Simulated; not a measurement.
# Ca2Ir4, r2SCAN0: a self-consistent calculation at fixed positions

Program: an electronic-structure code (development build), plane waves with its own PAW datasets. The cell is a known structure type with other elements put in, then strained and with its atoms displaced. It was generated, and needn't be a real material.

## Input

Lengths are in Å, energies in eV and positions fractional. Keys for the starting density, mixing and convergence are left out.

```yaml
crystal:
  lattice:
    - [-0.003775, 3.793636, 3.792219]
    - [3.79585, -0.000978, 3.789422]
    - [3.800842, 3.79583, -0.005969]
  atoms:
    - { symbol: Ca, position: [0.993745, 0.015578, 0.965128] }
    - { symbol: Ca, position: [0.236529, 0.261444, 0.258513] }
    - { symbol: Ir, position: [0.632373, 0.616364, 0.645746] }
    - { symbol: Ir, position: [0.116228, 0.64182, 0.593983] }
    - { symbol: Ir, position: [0.63245, 0.607729, 0.128007] }
    - { symbol: Ir, position: [0.637725, 0.104263, 0.628065] }
kpoints:
  mp_grid: { grid: [3, 3, 3], shift: [0, 0, 0] }
magnetization:
  spin_polarized: false
scf:
  occupations: { method: gaussian, width: 0.0786 }
hamiltonian:
  pseudopotentials: { kind: paw }
  xc: r2scan0
basis:
  ecutwfc: 500
```

## Result

The hybrid ran on the mesh above. Its free energy and density were then corrected to a 4×4×4 mesh, by adding the change that an r2SCAN run showed between the two meshes.

- Free energy: -51424.6789 eV per cell, -8570.7798 eV per atom (its zero depends on the PAW datasets)
- Valence electrons: 88
- k-points at the start of the run: 14
- Spin: not polarised

Electrons near each atom are the smooth valence density's integral over a sphere (radii in Å: Ca 1.40, Ir 1.40). The spheres may overlap, only waves up to 11 Å⁻¹ are summed, and the values aren't ionic charges.

| Atom | Electrons |
|---|---|
| Ca 1 | 8.56 |
| Ca 2 | 8.54 |
| Ir 3 | 16.16 |
| Ir 4 | 16.15 |
| Ir 5 | 16.09 |
| Ir 6 | 16.12 |

Long-wave Fourier components of the smooth valence density, as its integral over the cell times exp(-iG·r), in electrons:

| h k l | d, Å | Re | Im |
|---|---|---|---|
| 0 0 1 | 4.389 | -12.1 | 12.0 |
| 1 0 0 | 4.385 | -8.48 | 13.7 |
| 0 1 0 | 4.381 | -11.1 | 11.2 |
| 1 1 1 | 4.380 | -7.87 | -13.2 |
| 0 1 1 | 3.800 | -2.26 | 1.57 |
| 1 0 1 | 3.795 | -5.75 | 1.35 |
| 1 1 0 | 3.794 | 0.84 | -0.49 |
| 1 0 -1 | 2.688 | 9.85 | 1.45 |
| 1 1 2 | 2.686 | 9.32 | 6.49 |
| 1 -1 0 | 2.685 | 9.95 | -0.31 |
| 0 1 -1 | 2.684 | 9.30 | -5.14 |
| 2 1 1 | 2.682 | 10.0 | 0.52 |
| 1 2 1 | 2.682 | 9.87 | 0.61 |
| 0 1 2 | 2.293 | 14.5 | 15.8 |

This state isn't known to be the ground state.
